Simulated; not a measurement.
# Rb4, r2SCAN: a self-consistent calculation at fixed positions

Program: an electronic-structure code (development build), plane waves with its own PAW datasets. The cell matches entry 1532890 of the Crystallography Open Database, at 1.032 times its volume per atom.

## Input

Lengths are in Å, energies in eV and positions fractional. Keys for the starting density, mixing and convergence are left out.

```yaml
crystal:
  lattice:
    - [5.79976607, 0.0, 0.0]
    - [0.0, 4.68831264, 0.0]
    - [0.0, 0.0, 12.50890312]
  atoms:
    - { symbol: Rb, position: [0.047, 0.25, 0.143] }
    - { symbol: Rb, position: [0.453, 0.75, 0.643] }
    - { symbol: Rb, position: [0.547, 0.25, 0.857] }
    - { symbol: Rb, position: [0.953, 0.75, 0.357] }
kpoints:
  mp_grid: { grid: [3, 4, 2], shift: [0.0, 0.5, 0.0] }
magnetization:
  spin_polarized: false
scf:
  occupations: { method: fermi_dirac }
  lower_state_search: "off"
hamiltonian:
  pseudopotentials: { kind: paw }
  xc: r2scan
basis:
  ecutwfc: 500
```

## Result

- Free energy: -13110.7230 eV per cell, -3277.6808 eV per atom (its zero depends on the PAW datasets)
- Energy extrapolated to zero smearing: -13110.6760 eV per cell
- Valence electrons: 36
- k-points at the start of the run: 8
- Spin: not polarised

Electrons near each atom are the smooth valence density's integral over a sphere (radii in Å: Rb 1.40). The spheres may overlap, only waves up to 11 Å⁻¹ are summed, and the values aren't ionic charges.

| Atom | Electrons |
|---|---|
| Rb 1 | 7.44 |
| Rb 2 | 7.44 |
| Rb 3 | 7.44 |
| Rb 4 | 7.44 |

Long-wave Fourier components of the smooth valence density, as its integral over the cell times exp(-iG·r), in electrons:

| h k l | d, Å | Re | Im |
|---|---|---|---|
| 0 0 2 | 6.255 | -6.32 | 0.00 |
| 1 0 1 | 5.262 | 0.00 | -19.4 |
| 1 0 -1 | 5.262 | 0.00 | 19.4 |
| 0 1 1 | 4.390 | 0.00 | -14.4 |
| 0 1 -1 | 4.390 | 0.00 | -14.4 |
| 1 0 2 | 4.253 | -6.48 | 0.00 |
| 1 0 -2 | 4.253 | 6.48 | 0.00 |
| 1 1 1 | 3.500 | 0.00 | 4.48 |
| 1 1 -1 | 3.500 | 0.00 | -4.48 |
| 1 -1 1 | 3.500 | 0.00 | -4.48 |
| 1 -1 -1 | 3.500 | 0.00 | 4.48 |
| 1 0 3 | 3.385 | 0.00 | -7.80 |
| 1 0 -3 | 3.385 | 0.00 | 7.80 |
| 1 1 2 | 3.150 | -16.5 | 0.00 |

This state isn't known to be the ground state.
